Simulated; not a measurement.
# Ga6Ta10, r2SCAN: a self-consistent calculation at fixed positions

Program: an electronic-structure code (development build), plane waves with its own PAW datasets. The cell is strained, with displaced atoms. It was generated, and needn't be a real material.

## Input

Lengths are in Å, energies in eV and positions fractional. Keys for the starting density, mixing and convergence are left out.

```yaml
crystal:
  lattice:
    - [3.912251, 6.677655, 0.055894]
    - [-3.842878, 6.637603, 0.059048]
    - [-0.002168, 0.045618, 5.39558]
  atoms:
    - { symbol: Ga, position: [0.605753, 0.387484, 0.23001] }
    - { symbol: Ga, position: [0.60092, 0.009776, 0.758207] }
    - { symbol: Ga, position: [0.027595, 0.571551, 0.265049] }
    - { symbol: Ga, position: [0.406346, 0.606858, 0.724071] }
    - { symbol: Ga, position: [0.382859, 0.993722, 0.268459] }
    - { symbol: Ga, position: [0.014631, 0.387751, 0.749437] }
    - { symbol: Ta, position: [0.321205, 0.339832, 0.970963] }
    - { symbol: Ta, position: [0.685911, 0.675464, 0.49763] }
    - { symbol: Ta, position: [0.660586, 0.641508, 0.99515] }
    - { symbol: Ta, position: [0.331729, 0.356669, 0.497696] }
    - { symbol: Ta, position: [0.251424, 0.755779, 0.254836] }
    - { symbol: Ta, position: [0.244298, 0.006357, 0.763408] }
    - { symbol: Ta, position: [0.996702, 0.23527, 0.253843] }
    - { symbol: Ta, position: [0.751585, 0.231021, 0.783188] }
    - { symbol: Ta, position: [0.766968, 0.988145, 0.259895] }
    - { symbol: Ta, position: [0.016948, 0.753229, 0.780607] }
kpoints:
  mp_grid: { grid: [3, 3, 4], shift: [0.0, 0.5, 0.5] }
magnetization:
  spin_polarized: false
scf:
  occupations: { method: methfessel_paxton, width: 0.0575 }
  lower_state_search: "off"
hamiltonian:
  pseudopotentials: { kind: paw }
  xc: r2scan
basis:
  ecutwfc: 500
```

## Result

- Free energy: -122186.0919 eV per cell, -7636.6307 eV per atom (its zero depends on the PAW datasets)
- Energy extrapolated to zero smearing: -122186.0924 eV per cell
- Valence electrons: 208
- k-points at the start of the run: 18
- Spin: not polarised

Electrons near each atom are the smooth valence density's integral over a sphere (radii in Å: Ga 1.40, Ta 1.40). The spheres may overlap, only waves up to 11 Å⁻¹ are summed, and the values aren't ionic charges.

| Atom | Electrons |
|---|---|
| Ga 1 | 12.67 |
| Ga 2 | 12.58 |
| Ga 3 | 12.67 |
| Ga 4 | 12.69 |
| Ga 5 | 12.55 |
| Ga 6 | 12.63 |
| Ta 7 | 11.46 |
| Ta 8 | 11.28 |
| Ta 9 | 11.32 |
| Ta 10 | 11.47 |
| Ta 11 | 11.08 |
| Ta 12 | 11.02 |
| Ta 13 | 11.01 |
| Ta 14 | 11.05 |
| Ta 15 | 10.93 |
| Ta 16 | 10.96 |

Long-wave Fourier components of the smooth valence density, as its integral over the cell times exp(-iG·r), in electrons:

| h k l | d, Å | Re | Im |
|---|---|---|---|
| 1 0 0 | 6.731 | -11.0 | -4.48 |
| 0 1 0 | 6.671 | -14.2 | -2.20 |
| 1 1 0 | 6.657 | -9.03 | 0.30 |
| 0 0 1 | 5.395 | 1.37 | 1.53 |
| 1 1 1 | 4.227 | 1.47 | -2.92 |
| 1 0 1 | 4.226 | 1.23 | 0.52 |
| 0 1 1 | 4.214 | 1.66 | -3.72 |
| 1 0 -1 | 4.194 | 0.08 | 5.37 |
| 0 1 -1 | 4.176 | -1.10 | -4.61 |
| 1 1 -1 | 4.157 | 7.08 | 1.30 |
| 1 -1 0 | 3.877 | -9.54 | 4.80 |
| 2 1 0 | 3.869 | -12.2 | 3.63 |
| 1 2 0 | 3.834 | -4.01 | -1.19 |
| 2 0 0 | 3.366 | -3.48 | -4.99 |

This state isn't known to be the ground state.
